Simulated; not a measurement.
# SeAs2Cu4, a composed functional: a self-consistent calculation at fixed positions

Program: an electronic-structure code (development build), plane waves with its own PAW datasets. The cell is a known structure type with other elements put in, at an estimated volume. It was generated, and needn't be a real material.

## Input

Lengths are in Å, energies in eV and positions fractional. Keys for the starting density, mixing and convergence are left out.

```yaml
crystal:
  lattice:
    - [2.052175, 3.554467, 0.0]
    - [-2.052175, 3.554467, 0.0]
    - [0.0, -2.369645, 7.633848]
  atoms:
    - { symbol: Se, position: [0.0, 0.0, 0.0] }
    - { symbol: As, position: [0.2474, 0.2474, 0.7422] }
    - { symbol: As, position: [0.7526, 0.7526, 0.2578] }
    - { symbol: Cu, position: [0.1434, 0.1434, 0.4302] }
    - { symbol: Cu, position: [0.8566, 0.8566, 0.5698] }
    - { symbol: Cu, position: [0.4385, 0.4385, 0.3155] }
    - { symbol: Cu, position: [0.5615, 0.5615, 0.6845] }
kpoints:
  mp_grid: { grid: [5, 5, 3], shift: [0.0, 0.0, 0.5] }
magnetization:
  spin_polarized: false
scf:
  occupations: { method: fermi_dirac }
  lower_state_search: "off"
hamiltonian:
  pseudopotentials: { kind: paw }
  xc: { exchange: { rpw86: 0.11, pbe: 0.89 }, correlation: pbe }
basis:
  ecutwfc: 420
```

## Result

- Free energy: -41703.7264 eV per cell, -5957.6752 eV per atom (its zero depends on the PAW datasets)
- Energy extrapolated to zero smearing: -41703.6720 eV per cell
- Valence electrons: 122
- k-points at the start of the run: 24
- Spin: not polarised

Electrons near each atom are the smooth valence density's integral over a sphere (radii in Å: Se 1.40, As 1.40, Cu 1.40). The spheres may overlap, only waves up to 11 Å⁻¹ are summed, and the values aren't ionic charges.

| Atom | Electrons |
|---|---|
| Se 1 | 14.75 |
| As 2 | 14.12 |
| As 3 | 14.12 |
| Cu 4 | 18.79 |
| Cu 5 | 18.79 |
| Cu 6 | 18.76 |
| Cu 7 | 18.76 |

Long-wave Fourier components of the smooth valence density, as its integral over the cell times exp(-iG·r), in electrons:

| h k l | d, Å | Re | Im |
|---|---|---|---|
| 0 0 1 | 7.634 | -33.7 | 0.00 |
| 0 0 2 | 3.817 | -11.6 | 0.00 |
| 0 1 0 | 3.512 | 2.75 | 0.00 |
| 1 0 0 | 3.512 | 2.75 | 0.00 |
| 1 1 -1 | 3.512 | 2.74 | 0.00 |
| 0 1 -1 | 3.395 | 5.00 | 0.00 |
| 1 0 -1 | 3.395 | 5.00 | 0.00 |
| 1 1 0 | 3.395 | 4.99 | 0.00 |
| 0 1 1 | 3.020 | 5.61 | 0.00 |
| 1 0 1 | 3.020 | 5.61 | 0.00 |
| 1 1 -2 | 3.020 | 5.59 | 0.00 |
| 0 1 -2 | 2.808 | 16.1 | 0.00 |
| 1 0 -2 | 2.808 | 16.1 | 0.00 |
| 1 1 1 | 2.808 | 16.1 | 0.00 |

This state isn't known to be the ground state.
